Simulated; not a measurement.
# Si2CaV2, a composed functional: a self-consistent calculation at fixed positions

Program: an electronic-structure code (development build), plane waves with its own PAW datasets. The cell is a known structure type with other elements put in, at an estimated volume. It was generated, and needn't be a real material.

## Input

Lengths are in Å, energies in eV and positions fractional. Keys for the starting density, mixing and convergence are left out.

```yaml
crystal:
  lattice:
    - [0.0, 4.08780411, 0.0]
    - [4.08780411, 0.0, 0.0]
    - [2.04390256, 2.04390256, -5.05916379]
  atoms:
    - { symbol: Si, position: [0.384, 0.384, 0.232] }
    - { symbol: Si, position: [0.616, 0.616, 0.768] }
    - { symbol: Ca, position: [0.0, 0.0, 0.0] }
    - { symbol: V, position: [0.75, 0.25, 0.5], spin: 2.0 }
    - { symbol: V, position: [0.25, 0.75, 0.5], spin: 2.0 }
kpoints:
  mp_grid: { grid: [5, 5, 4], shift: [0, 0, 0] }
magnetization:
  spin_polarized: true
scf:
  occupations: { method: fermi_dirac, width: 0.0215 }
hamiltonian:
  pseudopotentials: { kind: paw }
  xc:
    exchange: pbe
    correlation: pbe
    exx: [{ coeff: 0.254, omega: 1.032 }, { coeff: 0.067 }]
basis:
  ecutwfc: 420
```

## Result

- Free energy: -8914.5433 eV per cell, -1782.9087 eV per atom (its zero depends on the PAW datasets)
- Energy extrapolated to zero smearing: -8914.5431 eV per cell
- Valence electrons: 44
- k-points at the start of the run: 33
- Spin: collinear
- Total spin moment of the cell: about 2.0 μB

Electrons near each atom are the smooth valence density's integral over a sphere (radii in Å: Si 1.40, Ca 1.40, V 1.40). The spheres may overlap, only waves up to 11 Å⁻¹ are summed, and the values aren't ionic charges. The spin moments are the program's own, from other spheres that don't overlap.

| Atom | Electrons | Spin moment, μB |
|---|---|---|
| Si 1 | 3.80 | -0.01 |
| Si 2 | 3.80 | -0.01 |
| Ca 3 | 8.53 | -0.01 |
| V 4 | 12.31 | 0.81 |
| V 5 | 12.31 | 0.81 |

Long-wave Fourier components of the smooth valence density, as its integral over the cell times exp(-iG·r), in electrons:

| h k l | d, Å | Re | Im |
|---|---|---|---|
| 0 0 1 | 5.059 | -13.5 | 0.00 |
| 0 1 0 | 3.790 | 3.93 | 0.00 |
| 0 1 1 | 3.790 | 3.93 | 0.00 |
| 1 0 0 | 3.790 | 3.93 | 0.00 |
| 1 0 1 | 3.790 | 3.93 | 0.00 |
| 1 -1 0 | 2.890 | -8.66 | 0.00 |
| 1 1 1 | 2.890 | -8.66 | 0.00 |
| 0 1 2 | 2.602 | 5.74 | 0.00 |
| 0 1 -1 | 2.602 | 5.74 | 0.00 |
| 1 0 2 | 2.602 | 5.74 | 0.00 |
| 1 0 -1 | 2.602 | 5.74 | 0.00 |
| 0 0 2 | 2.530 | 17.9 | 0.00 |
| 1 1 0 | 2.510 | 19.2 | 0.00 |
| 1 1 2 | 2.510 | 19.2 | 0.00 |

This state isn't known to be the ground state.
